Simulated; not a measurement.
# Cd4P6Cl2, PBE: a self-consistent calculation at fixed positions

Program: an electronic-structure code (development build), plane waves with its own PAW datasets. The cell is strained, with displaced atoms. It was generated, and needn't be a real material.

## Input

Lengths are in Å, energies in eV and positions fractional. Keys for the starting density, mixing and convergence are left out.

```yaml
crystal:
  lattice:
    - [4.009411, 4.562121, -0.066359]
    - [3.8014, -4.377611, 0.112013]
    - [1.344873, 0.180097, -7.474802]
  atoms:
    - { symbol: Cd, position: [0.144188, 0.856449, 0.000711] }
    - { symbol: Cd, position: [0.830296, 0.151139, 0.47922] }
    - { symbol: Cd, position: [0.651719, 0.346109, 0.924979] }
    - { symbol: Cd, position: [0.321975, 0.640044, 0.421503] }
    - { symbol: P, position: [0.162439, 0.071155, 0.694261] }
    - { symbol: P, position: [0.072254, 0.162614, 0.177822] }
    - { symbol: P, position: [0.026189, 0.437712, 0.96799] }
    - { symbol: P, position: [0.439301, 0.028422, 0.461807] }
    - { symbol: P, position: [0.406443, 0.301604, 0.232492] }
    - { symbol: P, position: [0.330589, 0.425386, 0.739277] }
    - { symbol: Cl, position: [0.606282, 0.911478, 0.006763] }
    - { symbol: Cl, position: [0.904661, 0.598027, 0.507686] }
kpoints:
  mp_grid: { grid: [3, 3, 3], shift: [0.5, 0.0, 0.0] }
magnetization:
  spin_polarized: false
scf:
  occupations: { method: fermi_dirac }
  lower_state_search: "off"
hamiltonian:
  pseudopotentials: { kind: paw }
  xc: pbe
basis:
  ecutwfc: 420
```

## Result

- Free energy: -39713.9505 eV per cell, -3309.4959 eV per atom (its zero depends on the PAW datasets)
- Energy extrapolated to zero smearing: -39713.9503 eV per cell
- Valence electrons: 124
- k-points at the start of the run: 14
- Spin: not polarised

Electrons near each atom are the smooth valence density's integral over a sphere (radii in Å: Cd 1.40, P 1.39, Cl 1.28). The spheres may overlap, only waves up to 11 Å⁻¹ are summed, and the values aren't ionic charges.

| Atom | Electrons |
|---|---|
| Cd 1 | 18.91 |
| Cd 2 | 18.79 |
| Cd 3 | 18.89 |
| Cd 4 | 18.92 |
| P 5 | 4.58 |
| P 6 | 4.86 |
| P 7 | 4.75 |
| P 8 | 4.77 |
| P 9 | 4.69 |
| P 10 | 4.55 |
| Cl 11 | 6.22 |
| Cl 12 | 6.23 |

Long-wave Fourier components of the smooth valence density, as its integral over the cell times exp(-iG·r), in electrons:

| h k l | d, Å | Re | Im |
|---|---|---|---|
| 0 0 1 | 7.478 | 0.97 | -2.78 |
| 1 0 0 | 5.943 | 2.33 | -5.42 |
| 0 1 0 | 5.717 | 1.17 | -7.10 |
| 1 0 1 | 5.058 | -11.1 | -1.05 |
| 0 1 1 | 4.780 | 12.2 | -1.94 |
| 1 -1 0 | 4.463 | -21.8 | -1.75 |
| 0 1 -1 | 4.336 | -3.57 | 3.93 |
| 1 0 -1 | 4.331 | 7.14 | -0.75 |
| 1 -1 1 | 3.902 | 18.6 | -40.3 |
| 1 1 0 | 3.845 | 46.6 | 4.99 |
| 1 -1 -1 | 3.767 | -10.0 | -43.3 |
| 0 0 2 | 3.739 | 52.3 | 25.6 |
| 1 1 1 | 3.684 | 2.57 | -5.81 |
| 1 0 2 | 3.417 | 4.74 | -2.75 |

This state isn't known to be the ground state.
